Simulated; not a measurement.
# COH4, revPBE: a self-consistent calculation at fixed positions

Program: an electronic-structure code (development build), plane waves with its own PAW datasets. The system is an isolated atom, molecule or cluster in a periodic box.

## Input

Lengths are in Å, energies in eV and positions fractional. Keys for the starting density, mixing and convergence are left out.

```yaml
crystal:
  lattice:
    - [14.155254, 0.0, 0.0]
    - [0.0, 13.944924, 0.0]
    - [0.0, 0.0, 13.651336]
  atoms:
    - { symbol: C, position: [0.53000224, 0.499622397, 0.509538106] }
    - { symbol: O, position: [0.454132283, 0.575625681, 0.505780088] }
    - { symbol: H, position: [0.581931384, 0.515554116, 0.550930143] }
    - { symbol: H, position: [0.559634697, 0.493939314, 0.433500981] }
    - { symbol: H, position: [0.496814659, 0.424374319, 0.518409747] }
    - { symbol: H, position: [0.418068616, 0.561762258, 0.566499019] }
kpoints:
  mp_grid: { grid: [1, 1, 1], shift: [0.0, 0.0, 0.0] }
magnetization:
  spin_polarized: false
scf:
  occupations: { method: fermi_dirac }
  lower_state_search: "off"
hamiltonian:
  pseudopotentials: { kind: paw }
  xc: revpbe
basis:
  ecutwfc: 420
```

## Result

- Free energy: -884.0676 eV per cell, -147.3446 eV per atom (its zero depends on the PAW datasets)
- Energy extrapolated to zero smearing: -884.0676 eV per cell
- Valence electrons: 14
- k-points at the start of the run: 1
- Spin: not polarised

Electrons near each atom are the smooth valence density's integral over a sphere (radii in Å: C 1.06, O 0.95, H 0.66). The spheres may overlap, only waves up to 11 Å⁻¹ are summed, and the values aren't ionic charges.

| Atom | Electrons |
|---|---|
| C 1 | 4.62 |
| O 2 | 5.84 |
| H 3 | 1.08 |
| H 4 | 0.85 |
| H 5 | 0.81 |
| H 6 | 1.00 |

Long-wave Fourier components of the smooth valence density, as its integral over the cell times exp(-iG·r), in electrons:

| h k l | d, Å | Re | Im |
|---|---|---|---|
| 1 0 0 | 14.155 | -13.1 | -0.65 |
| 0 1 0 | 13.945 | -12.8 | 2.78 |
| 0 0 1 | 13.651 | -13.5 | 0.76 |
| 1 1 0 | 9.934 | 12.9 | -2.15 |
| 1 -1 0 | 9.934 | 11.1 | 2.99 |
| 1 0 1 | 9.826 | 12.8 | -0.04 |
| 1 0 -1 | 9.826 | 12.5 | 1.36 |
| 0 1 1 | 9.755 | 12.2 | -3.39 |
| 0 1 -1 | 9.755 | 12.6 | -2.01 |
| 1 1 1 | 8.032 | -12.4 | 2.75 |
| 1 1 -1 | 8.032 | -12.5 | 1.38 |
| 1 -1 1 | 8.032 | -11.0 | -2.37 |
| 1 -1 -1 | 8.032 | -10.4 | -3.51 |
| 2 0 0 | 7.078 | 10.7 | 1.20 |

This state isn't known to be the ground state.
